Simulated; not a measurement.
# NiMn3N, a composed functional: a self-consistent calculation at fixed positions

Program: an electronic-structure code (development build), plane waves with its own PAW datasets. The cell is strained, with displaced atoms. It was generated, and needn't be a real material.

## Input

Lengths are in Å, energies in eV and positions fractional. Keys for the starting density, mixing and convergence are left out.

```yaml
crystal:
  lattice:
    - [3.90102, -0.004127, -0.046203]
    - [-0.004127, 3.935888, -0.016806]
    - [-0.046203, -0.016806, 4.021457]
  atoms:
    - { symbol: Ni, position: [0.028296, 0.993744, 0.971663], spin: 2.0 }
    - { symbol: Mn, position: [0.966122, 0.477371, 0.49573], spin: -4.5 }
    - { symbol: Mn, position: [0.468397, 0.967896, 0.519079], spin: 4.5 }
    - { symbol: Mn, position: [0.525087, 0.509737, 0.998829], spin: -4.5 }
    - { symbol: "N", position: [0.461793, 0.512349, 0.509539] }
kpoints:
  mp_grid: { grid: [5, 5, 5], shift: [0, 0, 0] }
magnetization:
  spin_polarized: true
scf:
  occupations: { method: fermi_dirac, width: 0.0204 }
hamiltonian:
  pseudopotentials: { kind: paw }
  xc:
    exchange: hjs_pbesol
    correlation: pbesol
    exx: { coeff: 0.309, omega: 0.291 }
basis:
  ecutwfc: 420
```

## Result

- Free energy: -17831.7870 eV per cell, -3566.3574 eV per atom (its zero depends on the PAW datasets)
- Energy extrapolated to zero smearing: -17831.7863 eV per cell
- Valence electrons: 68
- k-points at the start of the run: 63
- Spin: collinear
- Total spin moment of the cell: about 4.7 μB

Electrons near each atom are the smooth valence density's integral over a sphere (radii in Å: Ni 1.38, Mn 1.40, N 1.02). The spheres may overlap, only waves up to 11 Å⁻¹ are summed, and the values aren't ionic charges. The spin moments are the program's own, from other spheres that don't overlap.

| Atom | Electrons | Spin moment, μB |
|---|---|---|
| Ni 1 | 17.50 | 0.92 |
| Mn 2 | 14.73 | -3.48 |
| Mn 3 | 14.90 | 3.25 |
| Mn 4 | 14.57 | 3.58 |
| N 5 | 5.25 | -0.06 |

Long-wave Fourier components of the smooth valence density, as the integral over the cell of the density times exp(-iG·r), in electrons:

| h k l | d, Å | Re | Im |
|---|---|---|---|
| 0 0 1 | 4.021 | -0.85 | 4.17 |
| 0 1 0 | 3.936 | -0.75 | 2.35 |
| 1 0 0 | 3.900 | -0.62 | -1.61 |
| 1 0 -1 | 2.833 | 5.35 | -0.73 |
| 0 1 -1 | 2.825 | 6.81 | -3.25 |
| 0 1 1 | 2.801 | 6.00 | 3.76 |
| 1 -1 0 | 2.773 | 5.95 | -3.42 |
| 1 0 1 | 2.767 | 6.77 | 0.48 |
| 1 1 0 | 2.767 | 7.43 | -10.7 |
| 1 1 -1 | 2.304 | 32.3 | 0.87 |
| 1 -1 -1 | 2.294 | 33.7 | -4.98 |
| 1 -1 1 | 2.272 | 34.2 | -2.09 |
| 1 1 1 | 2.256 | 33.0 | 3.89 |
| 0 0 2 | 2.010 | 34.4 | 2.13 |

This state isn't known to be the ground state.
